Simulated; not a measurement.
# Nd4Pb2Zn10, PBE: a self-consistent calculation at fixed positions

Program: an electronic-structure code (development build), plane waves with its own PAW datasets. The cell is strained, with displaced atoms. It was generated, and needn't be a real material.

## Input

Lengths are in Å, energies in eV and positions fractional. Keys for the starting density, mixing and convergence are left out.

```yaml
crystal:
  lattice:
    - [4.451162, 0.024453, 0.062324]
    - [2.180008, -8.218454, 0.038463]
    - [-0.127442, 0.00801, -9.1242]
  atoms:
    - { symbol: Nd, position: [0.809421, 0.416332, 0.737188] }
    - { symbol: Nd, position: [0.234442, 0.56986, 0.254971] }
    - { symbol: Nd, position: [0.048116, 0.98608, 0.029968] }
    - { symbol: Nd, position: [0.003524, 0.991088, 0.496124] }
    - { symbol: Pb, position: [0.432523, 0.109333, 0.747462] }
    - { symbol: Pb, position: [0.495468, 0.888263, 0.264252] }
    - { symbol: Zn, position: [0.190407, 0.639867, 0.899208] }
    - { symbol: Zn, position: [0.830165, 0.366417, 0.381942] }
    - { symbol: Zn, position: [0.771745, 0.375281, 0.096173] }
    - { symbol: Zn, position: [0.221774, 0.614191, 0.629358] }
    - { symbol: Zn, position: [0.329526, 0.310479, 0.977975] }
    - { symbol: Zn, position: [0.640729, 0.687974, 0.478171] }
    - { symbol: Zn, position: [0.654064, 0.687679, 0.993323] }
    - { symbol: Zn, position: [0.342132, 0.305336, 0.506599] }
    - { symbol: Zn, position: [0.591351, 0.789438, 0.749189] }
    - { symbol: Zn, position: [0.362071, 0.235586, 0.248332] }
kpoints:
  mp_grid: { grid: [4, 3, 2], shift: [0.5, 0.0, 0.0] }
magnetization:
  spin_polarized: false
scf:
  occupations: { method: fermi_dirac }
  lower_state_search: "off"
hamiltonian:
  pseudopotentials: { kind: paw }
  xc: pbe
basis:
  ecutwfc: 420
```

## Result

- Free energy: -86324.7989 eV per cell, -5395.2999 eV per atom (its zero depends on the PAW datasets)
- Energy extrapolated to zero smearing: -86323.5304 eV per cell
- Valence electrons: 204
- k-points at the start of the run: 12
- Spin: not polarised

Electrons near each atom are the smooth valence density's integral over a sphere (radii in Å: Nd 1.40, Pb 1.40, Zn 1.40). The spheres may overlap, only waves up to 11 Å⁻¹ are summed, and the values aren't ionic charges.

| Atom | Electrons |
|---|---|
| Nd 1 | 11.57 |
| Nd 2 | 11.58 |
| Nd 3 | 11.53 |
| Nd 4 | 11.49 |
| Pb 5 | 12.24 |
| Pb 6 | 12.33 |
| Zn 7 | 11.42 |
| Zn 8 | 11.42 |
| Zn 9 | 11.36 |
| Zn 10 | 11.37 |
| Zn 11 | 11.40 |
| Zn 12 | 11.40 |
| Zn 13 | 11.43 |
| Zn 14 | 11.42 |
| Zn 15 | 11.34 |
| Zn 16 | 11.37 |

Long-wave Fourier components of the smooth valence density, as its integral over the cell times exp(-iG·r), in electrons:

| h k l | d, Å | Re | Im |
|---|---|---|---|
| 0 0 1 | 9.121 | -0.61 | -0.84 |
| 0 1 0 | 8.230 | -22.1 | 0.20 |
| 0 1 -1 | 6.117 | 11.4 | 2.86 |
| 0 1 1 | 6.104 | -14.1 | 0.55 |
| 0 0 2 | 4.561 | 5.03 | 2.85 |
| 1 0 0 | 4.308 | -22.2 | -11.9 |
| 1 1 0 | 4.284 | -13.0 | -8.84 |
| 0 2 0 | 4.115 | -16.6 | 5.90 |
| 0 1 -2 | 3.993 | -0.45 | 2.44 |
| 0 1 2 | 3.986 | -7.52 | -0.96 |
| 1 0 -1 | 3.936 | 1.39 | -0.36 |
| 1 1 -1 | 3.919 | 6.00 | 4.91 |
| 1 0 1 | 3.856 | 0.27 | -2.86 |
| 1 1 1 | 3.837 | -2.13 | -3.96 |

This state isn't known to be the ground state.
